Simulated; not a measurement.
# Cl2As2Mg2, a composed functional: a self-consistent calculation at fixed positions

Program: an electronic-structure code (development build), plane waves with its own PAW datasets. The cell is a known structure type with other elements put in, at an estimated volume. It was generated, and needn't be a real material.

## Input

Lengths are in Å, energies in eV and positions fractional. Keys for the starting density, mixing and convergence are left out.

```yaml
crystal:
  lattice:
    - [4.318787, 0.0, 0.0]
    - [0.0, 4.318787, 0.0]
    - [0.0, 0.0, 6.801462]
  atoms:
    - { symbol: Cl, position: [0.0, 0.0, 0.0] }
    - { symbol: Cl, position: [0.5, 0.5, 0.0] }
    - { symbol: As, position: [0.5, 0.0, 0.665] }
    - { symbol: As, position: [0.0, 0.5, 0.335] }
    - { symbol: Mg, position: [0.5, 0.0, 0.25] }
    - { symbol: Mg, position: [0.0, 0.5, 0.75] }
kpoints:
  mp_grid: { grid: [3, 3, 2], shift: [0, 0, 0] }
magnetization:
  spin_polarized: false
scf:
  occupations: { method: methfessel_paxton, width: 0.2748 }
hamiltonian:
  pseudopotentials: { kind: paw }
  xc: { exchange: pbesol, correlation: pbesol, exx: { coeff: 0.184 } }
basis:
  ecutwfc: 420
```

## Result

The hybrid ran on the mesh above. Its free energy and density were then corrected to a 4×4×3 mesh, by adding the change that a PBEsol run showed between the two meshes.

- Free energy: -15607.4281 eV per cell, -2601.2380 eV per atom (its zero depends on the PAW datasets)
- Valence electrons: 64
- k-points at the start of the run: 6
- Spin: not polarised

Electrons near each atom are the smooth valence density's integral over a sphere (radii in Å: Cl 1.28, As 1.40, Mg 1.40). The spheres may overlap, only waves up to 11 Å⁻¹ are summed, and the values aren't ionic charges.

| Atom | Electrons |
|---|---|
| Cl 1 | 6.24 |
| Cl 2 | 6.24 |
| As 3 | 13.67 |
| As 4 | 13.67 |
| Mg 5 | 8.73 |
| Mg 6 | 8.73 |

Long-wave Fourier components of the smooth valence density, as its integral over the cell times exp(-iG·r), in electrons:

| h k l | d, Å | Re | Im |
|---|---|---|---|
| 0 0 1 | 6.801 | -1.79 | 0.00 |
| 0 1 1 | 3.646 | 0.00 | 4.07 |
| 0 1 -1 | 3.646 | 0.00 | -4.07 |
| 1 0 1 | 3.646 | 0.00 | -4.07 |
| 1 0 -1 | 3.646 | 0.00 | 4.07 |
| 0 0 2 | 3.401 | -16.8 | 0.00 |
| 1 1 0 | 3.054 | -27.0 | 0.00 |
| 1 -1 0 | 3.054 | -27.0 | 0.00 |
| 1 1 1 | 2.786 | 15.9 | 0.00 |
| 1 1 -1 | 2.786 | 15.9 | 0.00 |
| 1 -1 1 | 2.786 | 15.9 | 0.00 |
| 1 -1 -1 | 2.786 | 15.9 | 0.00 |
| 0 1 2 | 2.672 | 0.00 | -16.1 |
| 0 1 -2 | 2.672 | 0.00 | 16.1 |

This state isn't known to be the ground state.
